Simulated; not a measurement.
# Pb2O7N2F2, LDA: a self-consistent calculation at fixed positions

Program: an electronic-structure code (development build), plane waves with its own PAW datasets. The cell matches entry 7120415 of the Crystallography Open Database, at 1.000 times its volume per atom.

## Input

Lengths are in Å, energies in eV and positions fractional. Keys for the starting density, mixing and convergence are left out.

```yaml
crystal:
  lattice:
    - [-5.168501, 0.0, 0.0]
    - [0.0, 0.0, 4.906195]
    - [0.0, 7.525646, 2.453098]
  atoms:
    - { symbol: Pb, position: [0.0, 0.11948, 0.75804] }
    - { symbol: Pb, position: [0.0, 0.87752, 0.24196] }
    - { symbol: O, position: [0.5, 0.2883, 0.7654] }
    - { symbol: O, position: [0.5, 0.0537, 0.2346] }
    - { symbol: O, position: [0.2881, 0.6774, 0.6252] }
    - { symbol: O, position: [0.7119, 0.3026, 0.3748] }
    - { symbol: O, position: [0.7119, 0.6774, 0.6252] }
    - { symbol: O, position: [0.2881, 0.3026, 0.3748] }
    - { symbol: "N", position: [0.5, 0.5503, 0.6754] }
    - { symbol: "N", position: [0.5, 0.2257, 0.3246] }
    - { symbol: F, position: [0.746, 0.768, 0.0] }
    - { symbol: F, position: [0.254, 0.768, 0.0] }
    - { symbol: O, position: [0.0, 0.282, 0.0] }
kpoints:
  mp_grid: { grid: [4, 4, 3], shift: [0.0, 0.0, 0.0] }
magnetization:
  spin_polarized: false
scf:
  occupations: { method: fermi_dirac }
  lower_state_search: "off"
hamiltonian:
  pseudopotentials: { kind: paw }
  xc: lda
basis:
  ecutwfc: 420
```

## Result

- Free energy: -29411.0312 eV per cell, -2262.3870 eV per atom (its zero depends on the PAW datasets)
- Energy extrapolated to zero smearing: -29410.8350 eV per cell
- Valence electrons: 94
- k-points at the start of the run: 21
- Spin: not polarised

Electrons near each atom are the smooth valence density's integral over a sphere (radii in Å: Pb 1.40, O 0.95, N 1.02, F 0.96). The spheres may overlap, only waves up to 11 Å⁻¹ are summed, and the values aren't ionic charges.

| Atom | Electrons |
|---|---|
| Pb 1 | 11.75 |
| Pb 2 | 11.75 |
| O 3 | 5.89 |
| O 4 | 5.89 |
| O 5 | 5.89 |
| O 6 | 5.89 |
| O 7 | 5.89 |
| O 8 | 5.89 |
| N 9 | 6.63 |
| N 10 | 6.63 |
| F 11 | 6.52 |
| F 12 | 6.52 |
| O 13 | 5.31 |

Long-wave Fourier components of the smooth valence density, as its integral over the cell times exp(-iG·r), in electrons:

| h k l | d, Å | Re | Im |
|---|---|---|---|
| 0 0 1 | 7.526 | 1.54 | 0.00 |
| 1 0 0 | 5.168 | 2.70 | 0.00 |
| 0 1 0 | 4.665 | 7.77 | -2.37 |
| 0 1 1 | 4.665 | 7.77 | -2.37 |
| 1 0 1 | 4.261 | 11.5 | 0.00 |
| 1 0 -1 | 4.261 | 11.5 | 0.00 |
| 0 0 2 | 3.763 | -14.5 | 0.00 |
| 0 1 2 | 3.508 | 9.01 | 17.1 |
| 0 1 -1 | 3.508 | 9.01 | 17.1 |
| 1 1 0 | 3.463 | 12.1 | 3.63 |
| 1 -1 0 | 3.463 | 12.1 | -3.63 |
| 1 1 1 | 3.463 | 12.1 | 3.63 |
| 1 -1 -1 | 3.463 | 12.1 | -3.63 |
| 1 0 2 | 3.042 | 1.13 | 0.00 |

This state isn't known to be the ground state.
